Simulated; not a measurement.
# Cu2Te2, r2SCAN +U: a self-consistent calculation at fixed positions

Program: an electronic-structure code (development build), plane waves with its own PAW datasets. The cell is a known structure type with other elements put in, at an estimated volume. It was generated, and needn't be a real material.

## Input

Lengths are in Å, energies in eV and positions fractional. Keys for the starting density, mixing and convergence are left out.

```yaml
crystal:
  lattice:
    - [5.83994144, 2.91997072, 2.91997072]
    - [2.91997072, 5.83994144, 2.91997072]
    - [2.91997072, 2.91997072, 5.83994144]
  atoms:
    - { symbol: Cu, position: [0.0, 0.0, 0.0], spin: 1.0 }
    - { symbol: Cu, position: [0.5, 0.5, 0.5], spin: 1.0 }
    - { symbol: Te, position: [0.25, 0.25, 0.25] }
    - { symbol: Te, position: [0.75, 0.75, 0.75] }
kpoints:
  mp_grid: { grid: [5, 5, 5], shift: [0.0, 0.0, 0.0] }
magnetization:
  spin_polarized: true
scf:
  occupations: { method: fermi_dirac }
hamiltonian:
  pseudopotentials: { kind: paw }
  xc: r2scan
  hubbard:
    projectors: all-electron-ortho-atomic
    sites: [{ species: Cu, l: d, u_eff: 2.5 }]
basis:
  ecutwfc: 500
```

## Result

- Free energy: -27250.9313 eV per cell, -6812.7328 eV per atom (its zero depends on the PAW datasets)
- Energy extrapolated to zero smearing: -27250.8972 eV per cell
- Valence electrons: 70
- k-points at the start of the run: 19
- Spin: collinear, with every site's spin moment under 0.01 μB

Electrons near each atom are the smooth valence density's integral over a sphere (radii in Å: Cu 1.40, Te 1.40). The spheres may overlap, only waves up to 11 Å⁻¹ are summed, and the values aren't ionic charges.

| Atom | Electrons |
|---|---|
| Cu 1 | 18.19 |
| Cu 2 | 18.19 |
| Te 3 | 14.02 |
| Te 4 | 14.02 |

Long-wave Fourier components of the smooth valence density, as the integral over the cell of the density times exp(-iG·r), in electrons:

| h k l | d, Å | Re | Im |
|---|---|---|---|
| 0 1 1 | 3.372 | 10.0 | 0.00 |
| 1 0 1 | 3.372 | 10.0 | 0.00 |
| 1 1 0 | 3.372 | 10.0 | 0.00 |
| 2 2 2 | 3.372 | 9.99 | 0.00 |
| 1 1 2 | 2.920 | 47.0 | 0.00 |
| 1 2 1 | 2.920 | 47.0 | 0.00 |
| 2 1 1 | 2.920 | 47.0 | 0.00 |
| 0 1 -1 | 2.065 | 35.9 | 0.00 |
| 1 0 -1 | 2.065 | 35.9 | 0.00 |
| 1 -1 0 | 2.065 | 35.9 | 0.00 |
| 2 3 3 | 2.065 | 35.9 | 0.00 |
| 3 2 3 | 2.065 | 35.9 | 0.00 |
| 3 3 2 | 2.065 | 35.9 | 0.00 |
| 1 2 3 | 1.761 | 10.6 | 0.00 |

This state isn't known to be the ground state.
